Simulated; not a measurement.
# O8Al4Ca2, revPBE: a self-consistent calculation at fixed positions

Program: an electronic-structure code (development build), plane waves with its own PAW datasets. The cell is a slab in vacuum. It was generated, and needn't be a real material.

## Input

Lengths are in Å, energies in eV and positions fractional. Keys for the starting density, mixing and convergence are left out.

```yaml
crystal:
  lattice:
    - [5.532293, 0.0, 0.0]
    - [-1.676875, -6.756926, 0.0]
    - [0.0, 0.0, 19.0988053]
  atoms:
    - { symbol: O, position: [0.648342, 0.069673, 0.44862326] }
    - { symbol: O, position: [0.325656, 0.911556, 0.54178761] }
    - { symbol: O, position: [0.14015, 0.077612, 0.44759981] }
    - { symbol: O, position: [0.842788, 0.896003, 0.54884998] }
    - { symbol: Al, position: [0.340999, 0.889002, 0.44505402] }
    - { symbol: Al, position: [0.647269, 0.113531, 0.55115915] }
    - { symbol: Ca, position: [0.720556, 0.423415, 0.45281054] }
    - { symbol: Ca, position: [0.273234, 0.555866, 0.55494598] }
    - { symbol: O, position: [0.556374, 0.679906, 0.4468618] }
    - { symbol: O, position: [0.471168, 0.306715, 0.54487036] }
    - { symbol: O, position: [0.048617, 0.697774, 0.44678155] }
    - { symbol: O, position: [0.926597, 0.285696, 0.54779757] }
    - { symbol: Al, position: [0.831299, 0.860235, 0.44797295] }
    - { symbol: Al, position: [0.149517, 0.105623, 0.54264062] }
kpoints:
  mp_grid: { grid: [4, 3, 1], shift: [0.5, 0.0, 0.0] }
magnetization:
  spin_polarized: false
scf:
  occupations: { method: fermi_dirac }
  lower_state_search: "off"
hamiltonian:
  pseudopotentials: { kind: paw }
  xc: revpbe
efield:
  axis: 3
  dipole_correction: true
basis:
  ecutwfc: 420
```

## Result

- Free energy: -10364.1791 eV per cell, -740.2985 eV per atom (its zero depends on the PAW datasets)
- Energy extrapolated to zero smearing: -10364.1791 eV per cell
- Valence electrons: 80
- k-points at the start of the run: 6
- Spin: not polarised

Electrons near each atom are the smooth valence density's integral over a sphere (radii in Å: O 0.95, Al 1.40, Ca 1.40). The spheres may overlap, only waves up to 11 Å⁻¹ are summed, and the values aren't ionic charges.

| Atom | Electrons |
|---|---|
| O 1 | 5.81 |
| O 2 | 5.84 |
| O 3 | 5.80 |
| O 4 | 5.72 |
| Al 5 | 3.62 |
| Al 6 | 3.70 |
| Ca 7 | 8.64 |
| Ca 8 | 8.44 |
| O 9 | 5.79 |
| O 10 | 5.78 |
| O 11 | 5.80 |
| O 12 | 5.81 |
| Al 13 | 3.86 |
| Al 14 | 3.55 |

Long-wave Fourier components of the smooth valence density, as its integral over the cell times exp(-iG·r), in electrons:

| h k l | d, Å | Re | Im |
|---|---|---|---|
| 0 0 1 | 19.099 | -75.1 | -0.79 |
| 0 0 2 | 9.549 | 61.5 | 1.32 |
| 0 1 0 | 6.757 | 2.84 | 0.36 |
| 0 1 1 | 6.370 | -0.09 | -0.82 |
| 0 1 -1 | 6.370 | -5.30 | 0.43 |
| 0 0 3 | 6.366 | -42.1 | -1.42 |
| 0 1 2 | 5.516 | -2.35 | 0.80 |
| 0 1 -2 | 5.516 | 6.98 | -1.30 |
| 1 0 0 | 5.369 | -2.19 | 1.74 |
| 1 0 1 | 5.169 | 6.21 | -1.55 |
| 1 0 -1 | 5.169 | -1.95 | -1.82 |
| 1 -1 0 | 4.805 | -2.79 | -1.71 |
| 0 0 4 | 4.775 | 20.6 | 1.04 |
| 1 0 2 | 4.680 | -9.52 | 1.27 |

This state isn't known to be the ground state.
